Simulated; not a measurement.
# Ge8Ba4, a composed functional: a self-consistent calculation at fixed positions

Program: an electronic-structure code (development build), plane waves with its own PAW datasets. The cell is strained, with displaced atoms. It was generated, and needn't be a real material.

## Input

Lengths are in Å, energies in eV and positions fractional. Keys for the starting density, mixing and convergence are left out.

```yaml
crystal:
  lattice:
    - [-0.004365, 9.325358, -0.204122]
    - [4.885464, -0.002183, 0.006335]
    - [2.431853, 2.487941, -7.366556]
  atoms:
    - { symbol: Ge, position: [0.209235, 0.395529, 0.151983] }
    - { symbol: Ge, position: [0.720275, 0.473481, 0.140038] }
    - { symbol: Ge, position: [0.083911, 0.678149, 0.66068] }
    - { symbol: Ge, position: [0.588673, 0.740003, 0.671293] }
    - { symbol: Ge, position: [0.130392, 0.785007, 0.332098] }
    - { symbol: Ge, position: [0.667774, 0.842087, 0.282861] }
    - { symbol: Ge, position: [0.297932, 0.576457, 0.847555] }
    - { symbol: Ge, position: [0.819536, 0.537771, 0.819438] }
    - { symbol: Ba, position: [0.018147, 0.946008, 0.049802] }
    - { symbol: Ba, position: [0.481848, 0.049313, 0.963905] }
    - { symbol: Ba, position: [0.405403, 0.246286, 0.518484] }
    - { symbol: Ba, position: [0.830658, 0.214238, 0.492742] }
kpoints:
  mp_grid: { grid: [2, 4, 3], shift: [0.5, 0.5, 0.5] }
magnetization:
  spin_polarized: false
scf:
  occupations: { method: gaussian, width: 0.0687 }
  lower_state_search: "off"
hamiltonian:
  pseudopotentials: { kind: paw }
  xc: { exchange: { rpw86: 0.55, slater: 0.45 }, correlation: pbesol }
basis:
  ecutwfc: 420
```

## Result

- Free energy: -57678.1689 eV per cell, -4806.5141 eV per atom (its zero depends on the PAW datasets)
- Energy extrapolated to zero smearing: -57678.1624 eV per cell
- Valence electrons: 152
- k-points at the start of the run: 12
- Spin: not polarised

Electrons near each atom are the smooth valence density's integral over a sphere (radii in Å: Ge 1.40, Ba 1.40). The spheres may overlap, only waves up to 11 Å⁻¹ are summed, and the values aren't ionic charges.

| Atom | Electrons |
|---|---|
| Ge 1 | 13.06 |
| Ge 2 | 13.02 |
| Ge 3 | 12.90 |
| Ge 4 | 12.94 |
| Ge 5 | 12.96 |
| Ge 6 | 12.90 |
| Ge 7 | 13.13 |
| Ge 8 | 12.96 |
| Ba 9 | 7.49 |
| Ba 10 | 7.42 |
| Ba 11 | 7.38 |
| Ba 12 | 7.42 |

Long-wave Fourier components of the smooth valence density, as its integral over the cell times exp(-iG·r), in electrons:

| h k l | d, Å | Re | Im |
|---|---|---|---|
| 1 0 0 | 8.770 | 2.35 | 2.48 |
| 0 0 1 | 7.314 | 6.13 | 0.03 |
| 1 0 1 | 6.888 | 1.28 | -8.74 |
| 1 0 -1 | 4.861 | -2.92 | 2.42 |
| 0 1 0 | 4.637 | -26.6 | 30.9 |
| 0 1 1 | 4.630 | -26.0 | -24.3 |
| 2 0 1 | 4.496 | -37.9 | 27.1 |
| 2 0 0 | 4.385 | -23.2 | -26.1 |
| 1 -1 0 | 4.296 | -4.85 | -2.87 |
| 1 1 1 | 4.290 | -0.36 | -7.39 |
| 1 1 0 | 3.928 | -8.02 | 8.09 |
| 1 -1 -1 | 3.924 | 5.29 | 9.61 |
| 1 0 2 | 3.877 | 2.35 | -6.67 |
| 0 0 2 | 3.657 | -25.1 | -8.85 |

This state isn't known to be the ground state.
